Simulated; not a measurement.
# Os4Si4Pd2, a composed functional: a self-consistent calculation at fixed positions

Program: an electronic-structure code (development build), plane waves with its own PAW datasets. The cell is a known structure type with other elements put in, then strained and with its atoms displaced. It was generated, and needn't be a real material.

## Input

Lengths are in Å, energies in eV and positions fractional. Keys for the starting density, mixing and convergence are left out.

```yaml
crystal:
  lattice:
    - [3.051992, 2.467393, 0.054225]
    - [2.983388, -2.384043, -0.022287]
    - [-0.055672, -0.162034, -10.177777]
  atoms:
    - { symbol: Os, position: [0.217723, 0.205576, 0.002846] }
    - { symbol: Os, position: [0.797451, 0.782119, 0.49881] }
    - { symbol: Os, position: [0.818213, 0.816558, 0.003081] }
    - { symbol: Os, position: [0.195785, 0.19441, 0.497687] }
    - { symbol: Si, position: [0.315239, 0.689851, 0.432425] }
    - { symbol: Si, position: [0.697587, 0.321342, 0.930865] }
    - { symbol: Si, position: [0.686847, 0.298267, 0.566354] }
    - { symbol: Si, position: [0.292955, 0.687525, 0.071676] }
    - { symbol: Pd, position: [0.20927, 0.798894, 0.749707] }
    - { symbol: Pd, position: [0.802625, 0.225777, 0.254955] }
kpoints:
  mp_grid: { grid: [5, 5, 2], shift: [0.0, 0.0, 0.0] }
magnetization:
  spin_polarized: false
scf:
  occupations: { method: cold, width: 0.0106 }
  lower_state_search: "off"
hamiltonian:
  pseudopotentials: { kind: paw }
  xc:
    exchange: { pbe: { weight: 1.0, kappa: 0.738, mu: 0.1828 } }
    correlation: { pbe: { weight: 1.0, beta: 0.0334 } }
basis:
  ecutwfc: 420
```

## Result

- Free energy: -61848.2383 eV per cell, -6184.8238 eV per atom (its zero depends on the PAW datasets)
- Energy extrapolated to zero smearing: -61848.2383 eV per cell
- Valence electrons: 116
- k-points at the start of the run: 26
- Spin: not polarised

Electrons near each atom are the smooth valence density's integral over a sphere (radii in Å: Os 1.40, Si 1.40, Pd 1.40). The spheres may overlap, only waves up to 11 Å⁻¹ are summed, and the values aren't ionic charges.

| Atom | Electrons |
|---|---|
| Os 1 | 16.41 |
| Os 2 | 16.39 |
| Os 3 | 16.42 |
| Os 4 | 16.39 |
| Si 5 | 5.98 |
| Si 6 | 5.70 |
| Si 7 | 5.86 |
| Si 8 | 6.22 |
| Pd 9 | 17.03 |
| Pd 10 | 17.05 |

Long-wave Fourier components of the smooth valence density, as its integral over the cell times exp(-iG·r), in electrons:

| h k l | d, Å | Re | Im |
|---|---|---|---|
| 0 0 1 | 10.174 | -0.64 | -0.97 |
| 0 0 2 | 5.087 | 28.3 | 0.47 |
| 1 0 0 | 3.831 | 19.4 | -0.98 |
| 0 1 0 | 3.729 | 17.1 | -0.55 |
| 1 0 -1 | 3.623 | -22.6 | -0.15 |
| 1 0 1 | 3.549 | 22.6 | -2.45 |
| 0 1 1 | 3.522 | -21.8 | 1.30 |
| 0 1 -1 | 3.481 | 24.1 | -2.26 |
| 0 0 3 | 3.391 | 1.06 | -1.93 |
| 1 0 -2 | 3.107 | 4.48 | -0.29 |
| 0 1 2 | 3.034 | 5.70 | 0.20 |
| 1 1 0 | 3.017 | -2.15 | -1.36 |
| 1 0 2 | 3.015 | 2.85 | -0.16 |
| 0 1 -2 | 2.982 | 3.82 | 0.38 |

This state isn't known to be the ground state.
